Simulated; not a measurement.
# Ge2S2Ni3, r2SCAN with spin-orbit coupling: a self-consistent calculation at fixed positions

Program: an electronic-structure code (development build), plane waves with its own PAW datasets. The cell is a known structure type with other elements put in, then strained and with its atoms displaced. It was generated, and needn't be a real material.

## Input

Lengths are in Å, energies in eV and positions fractional. Keys for the starting density, mixing and convergence are left out.

```yaml
crystal:
  lattice:
    - [5.150013, 0.034104, 0.001983]
    - [2.551631, 4.523423, -0.023632]
    - [2.533303, 1.474902, 4.233973]
  atoms:
    - { symbol: Ge, position: [0.460633, 0.518123, 0.527738] }
    - { symbol: S, position: [0.165373, 0.217894, 0.253496] }
    - { symbol: S, position: [0.766791, 0.774129, 0.805193] }
    - { symbol: Ge, position: [0.019609, 0.985219, 0.022015] }
    - { symbol: Ni, position: [0.997507, 0.493973, 0.484188], spin: 2, spin_axis: [0.20585, -0.52918, 0.82316] }
    - { symbol: Ni, position: [0.496184, 0.996929, 0.517321], spin: 2, spin_axis: [0.20585, -0.52918, 0.82316] }
    - { symbol: Ni, position: [0.50737, 0.47204, 0.031696], spin: 2, spin_axis: [0.20585, -0.52918, 0.82316] }
kpoints:
  mp_grid: { grid: [4, 4, 4], shift: [0.5, 0.0, 0.0] }
magnetization:
  noncollinear: true
  spin_orbit: true
scf:
  occupations: { method: fermi_dirac }
hamiltonian:
  pseudopotentials: { kind: paw_fr }
  xc: r2scan
basis:
  ecutwfc: 500
```

## Result

- Free energy: -27943.8274 eV per cell, -3991.9753 eV per atom (its zero depends on the PAW datasets)
- Energy extrapolated to zero smearing: -27943.7705 eV per cell
- Valence electrons: 94
- k-points at the start of the run: 64
- Spin: spinor wavefunctions, with every site's spin moment under 0.01 μB

Electrons near each atom are the smooth valence density's integral over a sphere (radii in Å: Ge 1.40, S 1.32, Ni 1.38). The spheres may overlap, only waves up to 11 Å⁻¹ are summed, and the values aren't ionic charges.

| Atom | Electrons |
|---|---|
| Ge 1 | 12.81 |
| S 2 | 5.91 |
| S 3 | 5.73 |
| Ge 4 | 12.84 |
| Ni 5 | 18.50 |
| Ni 6 | 18.24 |
| Ni 7 | 18.19 |

Long-wave Fourier components of the smooth valence density, as its integral over the cell times exp(-iG·r), in electrons:

| h k l | d, Å | Re | Im |
|---|---|---|---|
| 0 1 0 | 4.269 | -13.8 | -0.63 |
| 0 0 1 | 4.241 | -14.3 | -2.75 |
| 1 0 0 | 4.215 | -12.8 | -3.00 |
| 1 1 1 | 4.202 | 41.2 | -1.42 |
| 1 1 0 | 3.685 | 0.40 | 0.16 |
| 1 0 1 | 3.659 | 0.51 | -1.50 |
| 0 1 1 | 3.650 | -0.41 | 1.26 |
| 0 1 -1 | 2.618 | 9.58 | -3.71 |
| 1 2 1 | 2.596 | 7.74 | -6.11 |
| 1 -1 0 | 2.593 | 7.63 | -0.56 |
| 1 0 -1 | 2.590 | 7.75 | 6.08 |
| 2 1 1 | 2.575 | 6.38 | 3.96 |
| 1 1 2 | 2.575 | 7.06 | -9.20 |
| 1 2 0 | 2.232 | -12.5 | -3.16 |

This state isn't known to be the ground state.
